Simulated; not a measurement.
# Ta16Co8, PBE: a self-consistent calculation at fixed positions

Program: an electronic-structure code (development build), plane waves with its own PAW datasets. The cell is a slab in vacuum. It was generated, and needn't be a real material.

## Input

Lengths are in Å, energies in eV and positions fractional. Keys for the starting density, mixing and convergence are left out.

```yaml
crystal:
  lattice:
    - [10.329485, 0.0, 0.0]
    - [-0.04839, -5.289758, 0.0]
    - [0.0, 0.0, 17.900575]
  atoms:
    - { symbol: Ta, position: [0.988776, 0.7253, 0.12802] }
    - { symbol: Ta, position: [0.967356, 0.195115, 0.394526] }
    - { symbol: Ta, position: [0.97428, 0.23441, 0.217898] }
    - { symbol: Ta, position: [0.958011, 0.72529, 0.485255] }
    - { symbol: Ta, position: [0.993661, 0.244984, 0.043897] }
    - { symbol: Ta, position: [0.00397, 0.716809, 0.313956] }
    - { symbol: Ta, position: [0.499393, 0.573204, 0.219005] }
    - { symbol: Ta, position: [0.452279, 0.007255, 0.489409] }
    - { symbol: Ta, position: [0.495176, 0.072406, 0.12626] }
    - { symbol: Ta, position: [0.458781, 0.567929, 0.387249] }
    - { symbol: Ta, position: [0.490249, 0.596601, 0.048959] }
    - { symbol: Ta, position: [0.465302, 0.03613, 0.309991] }
    - { symbol: Ta, position: [0.230156, 0.960037, 0.036784] }
    - { symbol: Ta, position: [0.224738, 0.444186, 0.300069] }
    - { symbol: Ta, position: [0.746247, 0.92777, 0.050457] }
    - { symbol: Ta, position: [0.717148, 0.408216, 0.305961] }
    - { symbol: Co, position: [0.226995, 0.396181, 0.136202] }
    - { symbol: Co, position: [0.20595, 0.910072, 0.390897] }
    - { symbol: Co, position: [0.72262, 0.418139, 0.132505] }
    - { symbol: Co, position: [0.704078, 0.86956, 0.380266] }
    - { symbol: Co, position: [0.241807, 0.901627, 0.214037] }
    - { symbol: Co, position: [0.211075, 0.403042, 0.486208] }
    - { symbol: Co, position: [0.740447, 0.913687, 0.219021] }
    - { symbol: Co, position: [0.72077, 0.362499, 0.480126] }
kpoints:
  mp_grid: { grid: [2, 4, 1], shift: [0.5, 0.5, 0.0] }
magnetization:
  spin_polarized: false
scf:
  occupations: { method: fermi_dirac, width: 0.0309 }
  lower_state_search: "off"
hamiltonian:
  pseudopotentials: { kind: paw }
  xc: pbe
basis:
  ecutwfc: 420
```

## Result

- Free energy: -199883.4581 eV per cell, -8328.4774 eV per atom (its zero depends on the PAW datasets)
- Energy extrapolated to zero smearing: -199883.3695 eV per cell
- Valence electrons: 344
- k-points at the start of the run: 4
- Spin: not polarised

Electrons near each atom are the smooth valence density's integral over a sphere (radii in Å: Ta 1.40, Co 1.39). The spheres may overlap, only waves up to 11 Å⁻¹ are summed, and the values aren't ionic charges.

| Atom | Electrons |
|---|---|
| Ta 1 | 10.85 |
| Ta 2 | 10.83 |
| Ta 3 | 10.83 |
| Ta 4 | 10.72 |
| Ta 5 | 10.88 |
| Ta 6 | 10.97 |
| Ta 7 | 10.93 |
| Ta 8 | 10.68 |
| Ta 9 | 10.86 |
| Ta 10 | 10.93 |
| Ta 11 | 10.83 |
| Ta 12 | 10.86 |
| Ta 13 | 10.75 |
| Ta 14 | 10.88 |
| Ta 15 | 10.79 |
| Ta 16 | 10.80 |
| Co 17 | 16.13 |
| Co 18 | 16.21 |
| Co 19 | 16.20 |
| Co 20 | 16.14 |
| Co 21 | 16.13 |
| Co 22 | 15.93 |
| Co 23 | 16.14 |
| Co 24 | 15.95 |

Long-wave Fourier components of the smooth valence density, as its integral over the cell times exp(-iG·r), in electrons:

| h k l | d, Å | Re | Im |
|---|---|---|---|
| 0 0 1 | 17.901 | -20.9 | -207 |
| 1 0 0 | 10.329 | 1.28 | -1.78 |
| 0 0 2 | 8.950 | 12.4 | -6.58 |
| 1 0 1 | 8.947 | 0.09 | 3.52 |
| 1 0 -1 | 8.947 | -1.73 | 0.73 |
| 1 0 2 | 6.764 | 6.71 | -1.40 |
| 1 0 -2 | 6.764 | 2.47 | -3.05 |
| 0 0 3 | 5.967 | -29.4 | -61.7 |
| 0 1 0 | 5.290 | 3.71 | 4.33 |
| 1 0 3 | 5.167 | 1.04 | -2.64 |
| 1 0 -3 | 5.167 | -3.63 | 1.76 |
| 2 0 0 | 5.165 | -37.4 | -21.4 |
| 0 1 1 | 5.073 | 16.6 | -8.01 |
| 0 1 -1 | 5.073 | -4.13 | 4.08 |

This state isn't known to be the ground state.
